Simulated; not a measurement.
# Pb2Ti2O6, r2SCAN +U: a self-consistent calculation at fixed positions

Program: an electronic-structure code (development build), plane waves with its own PAW datasets. The cell matches entry 2107530 of the Crystallography Open Database, at 0.978 times its volume per atom.

## Input

Lengths are in Å, energies in eV and positions fractional. Keys for the starting density, mixing and convergence are left out.

```yaml
crystal:
  lattice:
    - [7.86948377, 0.0, 0.0]
    - [0.0, 3.93474189, 0.0]
    - [0.0, 0.0, 3.93474189]
  atoms:
    - { symbol: Pb, position: [0.0, 0.0, 0.0] }
    - { symbol: Pb, position: [0.5, 0.0, 0.0] }
    - { symbol: Ti, position: [0.25, 0.5, 0.5] }
    - { symbol: Ti, position: [0.75, 0.5, 0.5] }
    - { symbol: O, position: [0.0, 0.5, 0.5] }
    - { symbol: O, position: [0.5, 0.5, 0.5] }
    - { symbol: O, position: [0.25, 0.0, 0.5] }
    - { symbol: O, position: [0.75, 0.0, 0.5] }
    - { symbol: O, position: [0.25, 0.5, 0.0] }
    - { symbol: O, position: [0.75, 0.5, 0.0] }
kpoints:
  mp_grid: { grid: [3, 5, 5], shift: [0.0, 0.0, 0.0] }
magnetization:
  spin_polarized: false
scf:
  occupations: { method: fermi_dirac, width: 0.0439 }
hamiltonian:
  pseudopotentials: { kind: paw }
  xc: r2scan
  hubbard:
    projectors: all-electron-ortho-atomic
    sites: [{ species: Ti, l: d, u_eff: 2.11 }]
basis:
  ecutwfc: 500
```

## Result

- Free energy: -32267.9835 eV per cell, -3226.7983 eV per atom (its zero depends on the PAW datasets)
- Energy extrapolated to zero smearing: -32267.9835 eV per cell
- Valence electrons: 88
- k-points at the start of the run: 12
- Spin: not polarised

Electrons near each atom are the smooth valence density's integral over a sphere (radii in Å: Pb 1.40, Ti 1.40, O 0.95). The spheres may overlap, only waves up to 11 Å⁻¹ are summed, and the values aren't ionic charges.

| Atom | Electrons |
|---|---|
| Pb 1 | 11.78 |
| Pb 2 | 11.78 |
| Ti 3 | 11.82 |
| Ti 4 | 11.82 |
| O 5 | 5.75 |
| O 6 | 5.75 |
| O 7 | 5.75 |
| O 8 | 5.75 |
| O 9 | 5.75 |
| O 10 | 5.75 |

Eigenvalues of the Hubbard occupation matrices (for one spin):

- Ti 3 3d: 0.17 0.17 0.17 0.29 0.29
- Ti 4 3d: 0.17 0.17 0.17 0.29 0.29

Long-wave Fourier components of the smooth valence density, as its integral over the cell times exp(-iG·r), in electrons:

| h k l | d, Å | Re | Im |
|---|---|---|---|
| 0 0 1 | 3.935 | -8.63 | 0.00 |
| 0 1 0 | 3.935 | -8.63 | 0.00 |
| 2 0 0 | 3.935 | -8.63 | 0.00 |
| 0 1 1 | 2.782 | 18.5 | 0.00 |
| 0 1 -1 | 2.782 | 18.5 | 0.00 |
| 2 0 1 | 2.782 | 18.5 | 0.00 |
| 2 0 -1 | 2.782 | 18.5 | 0.00 |
| 2 1 0 | 2.782 | 18.5 | 0.00 |
| 2 -1 0 | 2.782 | 18.5 | 0.00 |
| 2 1 1 | 2.272 | 21.1 | 0.00 |
| 2 1 -1 | 2.272 | 21.1 | 0.00 |
| 2 -1 1 | 2.272 | 21.1 | 0.00 |
| 2 -1 -1 | 2.272 | 21.1 | 0.00 |
| 0 0 2 | 1.967 | 35.6 | 0.00 |

This state isn't known to be the ground state.
